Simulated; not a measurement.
# Zn2Sc2, PBEsol: a self-consistent calculation at fixed positions

Program: an electronic-structure code (development build), plane waves with its own PAW datasets. The cell is strained, with displaced atoms. It was generated, and needn't be a real material.

## Input

Lengths are in Å, energies in eV and positions fractional. Keys for the starting density, mixing and convergence are left out.

```yaml
crystal:
  lattice:
    - [6.601037, 0.000595, -0.01145]
    - [0.000297, 3.299854, -0.009483]
    - [-0.005725, -0.009483, 3.303695]
  atoms:
    - { symbol: Zn, position: [0.251589, 0.479815, 0.509904] }
    - { symbol: Zn, position: [0.745066, 0.487003, 0.491318] }
    - { symbol: Sc, position: [0.00089, 0.969137, 0.02784] }
    - { symbol: Sc, position: [0.497385, 0.985874, 5.4e-05] }
kpoints:
  mp_grid: { grid: [3, 6, 5], shift: [0.0, 0.0, 0.5] }
magnetization:
  spin_polarized: false
scf:
  occupations: { method: gaussian, width: 0.0173 }
  lower_state_search: "off"
hamiltonian:
  pseudopotentials: { kind: paw }
  xc: pbesol
basis:
  ecutwfc: 420
```

## Result

- Free energy: -10786.0944 eV per cell, -2696.5236 eV per atom (its zero depends on the PAW datasets)
- Energy extrapolated to zero smearing: -10786.0938 eV per cell
- Valence electrons: 46
- k-points at the start of the run: 46
- Spin: not polarised

Electrons near each atom are the smooth valence density's integral over a sphere (radii in Å: Zn 1.40, Sc 1.40). The spheres may overlap, only waves up to 11 Å⁻¹ are summed, and the values aren't ionic charges.

| Atom | Electrons |
|---|---|
| Zn 1 | 11.41 |
| Zn 2 | 11.39 |
| Sc 3 | 9.49 |
| Sc 4 | 9.50 |

Long-wave Fourier components of the smooth valence density, as its integral over the cell times exp(-iG·r), in electrons:

| h k l | d, Å | Re | Im |
|---|---|---|---|
| 1 0 0 | 6.601 | -0.45 | -0.21 |
| 0 0 1 | 3.304 | -4.29 | -1.13 |
| 2 0 0 | 3.300 | -4.22 | -0.23 |
| 0 1 0 | 3.300 | -4.30 | 0.06 |
| 1 0 -1 | 2.958 | -0.73 | 0.94 |
| 1 1 0 | 2.952 | -0.12 | 0.51 |
| 1 -1 0 | 2.951 | 0.61 | -0.85 |
| 1 0 1 | 2.950 | 1.22 | -1.21 |
| 0 1 -1 | 2.341 | 23.7 | 3.75 |
| 2 0 -1 | 2.339 | 24.1 | 1.32 |
| 2 1 0 | 2.334 | 23.8 | 3.26 |
| 2 -1 0 | 2.333 | 23.9 | -2.45 |
| 2 0 1 | 2.331 | 23.9 | -0.50 |
| 0 1 1 | 2.328 | 23.9 | 1.96 |

This state isn't known to be the ground state.
